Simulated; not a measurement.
# MnInNi2, PBE: a self-consistent calculation at fixed positions

Program: an electronic-structure code (development build), plane waves with its own PAW datasets. The cell is strained, with displaced atoms. It was generated, and needn't be a real material.

## Input

Lengths are in Å, energies in eV and positions fractional. Keys for the starting density, mixing and convergence are left out.

```yaml
crystal:
  lattice:
    - [-0.088953, 3.066083, 3.000165]
    - [2.972297, -0.009396, 2.920608]
    - [3.013031, 3.027259, -0.05013]
  atoms:
    - { symbol: Mn, position: [0.490764, 0.512227, 0.49438], spin: 4.5, spin_axis: [0.52787, 0.80963, 0.25661] }
    - { symbol: In, position: [0.005805, 0.00953, 0.991021] }
    - { symbol: Ni, position: [0.260327, 0.261735, 0.228122], spin: 2, spin_axis: [-0.8176, -0.40143, 0.41277] }
    - { symbol: Ni, position: [0.765925, 0.751142, 0.740232], spin: 2, spin_axis: [0.52787, 0.80963, 0.25661] }
kpoints:
  mp_grid: { grid: [5, 5, 5], shift: [0.5, 0.5, 0.0] }
magnetization:
  noncollinear: true
  spin_orbit: false
scf:
  occupations: { method: methfessel_paxton, width: 0.1137 }
hamiltonian:
  pseudopotentials: { kind: paw }
  xc: pbe
basis:
  ecutwfc: 420
```

## Result

- Free energy: -21176.3624 eV per cell, -5294.0906 eV per atom (its zero depends on the PAW datasets)
- Energy extrapolated to zero smearing: -21176.3623 eV per cell
- Valence electrons: 64
- k-points at the start of the run: 63
- Spin: spinor wavefunctions
- Total spin moment of the cell: about (2.1, 3.3, 1.2) μB

Electrons near each atom are the smooth valence density's integral over a sphere (radii in Å: Mn 1.40, In 1.40, Ni 1.38). The spheres may overlap, only waves up to 11 Å⁻¹ are summed, and the values aren't ionic charges. The spin moments are the program's own, under a smooth weight round each atom that overlaps its neighbours', so an atom can show some of a neighbour's spin and they needn't add up to the total.

| Atom | Electrons | Spin moment (x, y, z), μB |
|---|---|---|
| Mn 1 | 14.41 | 1.66, 2.68, 0.94 |
| In 2 | 11.85 | -0.01, -0.03, -0.01 |
| Ni 3 | 17.75 | 0.16, 0.26, 0.09 |
| Ni 4 | 17.74 | 0.16, 0.26, 0.09 |

Long-wave Fourier components of the smooth valence density, as its integral over the cell times exp(-iG·r), in electrons:

| h k l | d, Å | Re | Im |
|---|---|---|---|
| 1 0 0 | 3.572 | -2.19 | -1.03 |
| 0 0 1 | 3.512 | -1.63 | 0.20 |
| 0 1 0 | 3.448 | -3.70 | 0.40 |
| 1 1 1 | 3.434 | -3.40 | -0.51 |
| 1 0 1 | 3.051 | -9.34 | 0.67 |
| 0 1 1 | 3.035 | -9.30 | -2.09 |
| 1 1 0 | 2.983 | -9.17 | 2.43 |
| 1 0 -1 | 2.175 | 35.4 | -4.36 |
| 1 -1 0 | 2.168 | 35.6 | 0.28 |
| 2 1 1 | 2.143 | 35.1 | -2.14 |
| 1 1 2 | 2.135 | 35.1 | 2.17 |
| 0 1 -1 | 2.123 | 34.7 | -4.54 |
| 1 2 1 | 2.083 | 34.3 | -2.35 |
| 1 -1 -1 | 1.860 | -2.93 | -0.80 |

This state isn't known to be the ground state.
